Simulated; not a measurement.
# ScGe2, a composed functional: a self-consistent calculation at fixed positions

Program: an electronic-structure code (development build), plane waves with its own PAW datasets. The cell is a crystal's, with a point defect. It was generated, and needn't be a real material.

## Input

Lengths are in Å, energies in eV and positions fractional. Keys for the starting density, mixing and convergence are left out.

```yaml
crystal:
  lattice:
    - [4.03808, 0.031803, -0.005362]
    - [0.031803, 4.03509, 0.04129]
    - [-0.005362, 0.04129, 4.066216]
  atoms:
    - { symbol: Sc, position: [0.005751, 0.012626, 0.99824] }
    - { symbol: Ge, position: [0.014636, 0.520799, 0.479596] }
    - { symbol: Ge, position: [0.479358, 0.015836, 0.503848] }
kpoints:
  mp_grid: { grid: [5, 5, 5], shift: [0.5, 0.5, 0.0] }
magnetization:
  spin_polarized: false
scf:
  occupations: { method: methfessel_paxton, width: 0.0518 }
  lower_state_search: "off"
hamiltonian:
  pseudopotentials: { kind: paw }
  xc: { exchange: rpbe, correlation: vwn5 }
basis:
  ecutwfc: 420
```

## Result

- Free energy: -10837.0679 eV per cell, -3612.3560 eV per atom (its zero depends on the PAW datasets)
- Energy extrapolated to zero smearing: -10837.0678 eV per cell
- Valence electrons: 39
- k-points at the start of the run: 63
- Spin: not polarised

Electrons near each atom are the smooth valence density's integral over a sphere (radii in Å: Sc 1.40, Ge 1.40). The spheres may overlap, only waves up to 11 Å⁻¹ are summed, and the values aren't ionic charges.

| Atom | Electrons |
|---|---|
| Sc 1 | 9.48 |
| Ge 2 | 12.91 |
| Ge 3 | 12.90 |

Long-wave Fourier components of the smooth valence density, as its integral over the cell times exp(-iG·r), in electrons:

| h k l | d, Å | Re | Im |
|---|---|---|---|
| 0 0 1 | 4.066 | -14.4 | -1.08 |
| 1 0 0 | 4.038 | 7.85 | -2.78 |
| 0 1 0 | 4.034 | 7.82 | -0.27 |
| 0 1 1 | 2.893 | 6.16 | 0.73 |
| 1 1 0 | 2.877 | -12.7 | 1.10 |
| 1 0 -1 | 2.869 | 6.15 | 3.22 |
| 1 0 1 | 2.861 | 5.97 | 0.48 |
| 0 1 -1 | 2.835 | 5.65 | -2.23 |
| 1 -1 0 | 2.832 | -12.6 | -2.27 |
| 1 1 1 | 2.362 | 21.5 | -1.25 |
| 1 -1 -1 | 2.342 | 21.2 | 1.49 |
| 1 1 -1 | 2.334 | 20.8 | -3.00 |
| 1 -1 1 | 2.306 | 20.9 | 3.28 |
| 0 0 2 | 2.033 | 18.4 | 1.58 |

This state isn't known to be the ground state.
